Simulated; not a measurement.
# Si4Tb2Rh4, PBE: a self-consistent calculation at fixed positions

Program: an electronic-structure code (development build), plane waves with its own PAW datasets. The cell matches entry 1538975 of the Crystallography Open Database, at 1.029 times its volume per atom.

## Input

Lengths are in Å, energies in eV and positions fractional. Keys for the starting density, mixing and convergence are left out.

```yaml
crystal:
  lattice:
    - [0.0, 4.06910705, 0.0]
    - [2.03455352, -2.03455352, 5.02707842]
    - [-4.06910705, 0.0, 10.05415683]
  atoms:
    - { symbol: Si, position: [0.1875, 0.375, 0.1875] }
    - { symbol: Si, position: [0.6875, 0.375, 0.6875] }
    - { symbol: Si, position: [0.3125, 0.625, 0.3125] }
    - { symbol: Si, position: [0.8125, 0.625, 0.8125] }
    - { symbol: Tb, position: [0.0, 0.0, 0.0], spin: 6.0 }
    - { symbol: Tb, position: [0.5, 0.0, 0.5], spin: -6.0 }
    - { symbol: Rh, position: [0.125, 0.25, 0.625], spin: 1.0 }
    - { symbol: Rh, position: [0.625, 0.25, 0.125], spin: -1.0 }
    - { symbol: Rh, position: [0.375, 0.75, 0.875], spin: 1.0 }
    - { symbol: Rh, position: [0.875, 0.75, 0.375], spin: -1.0 }
kpoints:
  mp_grid: { grid: [5, 5, 3], shift: [0.0, 0.5, 0.0] }
magnetization:
  spin_polarized: true
scf:
  occupations: { method: fermi_dirac }
hamiltonian:
  pseudopotentials: { kind: paw }
  xc: pbe
basis:
  ecutwfc: 420
```

## Result

- Free energy: -48053.4186 eV per cell, -4805.3419 eV per atom (its zero depends on the PAW datasets)
- Energy extrapolated to zero smearing: -48053.1901 eV per cell
- Valence electrons: 122
- k-points at the start of the run: 24
- Spin: collinear
- Total spin moment of the cell: about 0.0 μB

Electrons near each atom are the smooth valence density's integral over a sphere (radii in Å: Si 1.40, Tb 1.40, Rh 1.40). The spheres may overlap, only waves up to 11 Å⁻¹ are summed, and the values aren't ionic charges. The spin moments are the program's own, from other spheres that don't overlap.

| Atom | Electrons | Spin moment, μB |
|---|---|---|
| Si 1 | 3.87 | 0.00 |
| Si 2 | 3.87 | 0.00 |
| Si 3 | 3.87 | 0.00 |
| Si 4 | 3.87 | 0.00 |
| Tb 5 | 16.74 | 5.86 |
| Tb 6 | 16.74 | -5.86 |
| Rh 7 | 16.58 | -0.01 |
| Rh 8 | 16.58 | 0.01 |
| Rh 9 | 16.58 | 0.01 |
| Rh 10 | 16.58 | -0.01 |

Long-wave Fourier components of the smooth valence density, as its integral over the cell times exp(-iG·r), in electrons:

| h k l | d, Å | Re | Im |
|---|---|---|---|
| 0 1 2 | 5.027 | -26.3 | 0.00 |
| 1 0 1 | 3.772 | 21.8 | 0.00 |
| 1 -1 -1 | 3.772 | 21.8 | 0.00 |
| 0 1 0 | 3.772 | 21.8 | 0.00 |
| 0 0 2 | 3.772 | 21.8 | 0.00 |
| 1 0 -1 | 2.877 | -15.4 | 0.00 |
| 1 -1 1 | 2.877 | -15.4 | 0.00 |
| 1 1 3 | 2.587 | 22.1 | 0.00 |
| 1 -2 -3 | 2.587 | 22.1 | 0.00 |
| 0 2 2 | 2.587 | 22.1 | 0.00 |
| 0 1 4 | 2.587 | 22.1 | 0.00 |
| 0 2 4 | 2.514 | 53.2 | 0.00 |
| 1 1 1 | 2.497 | 55.2 | 0.00 |
| 1 -2 -1 | 2.497 | 55.2 | 0.00 |

This state isn't known to be the ground state. An open f shell has many self-consistent states, and a run often ends in a higher one.
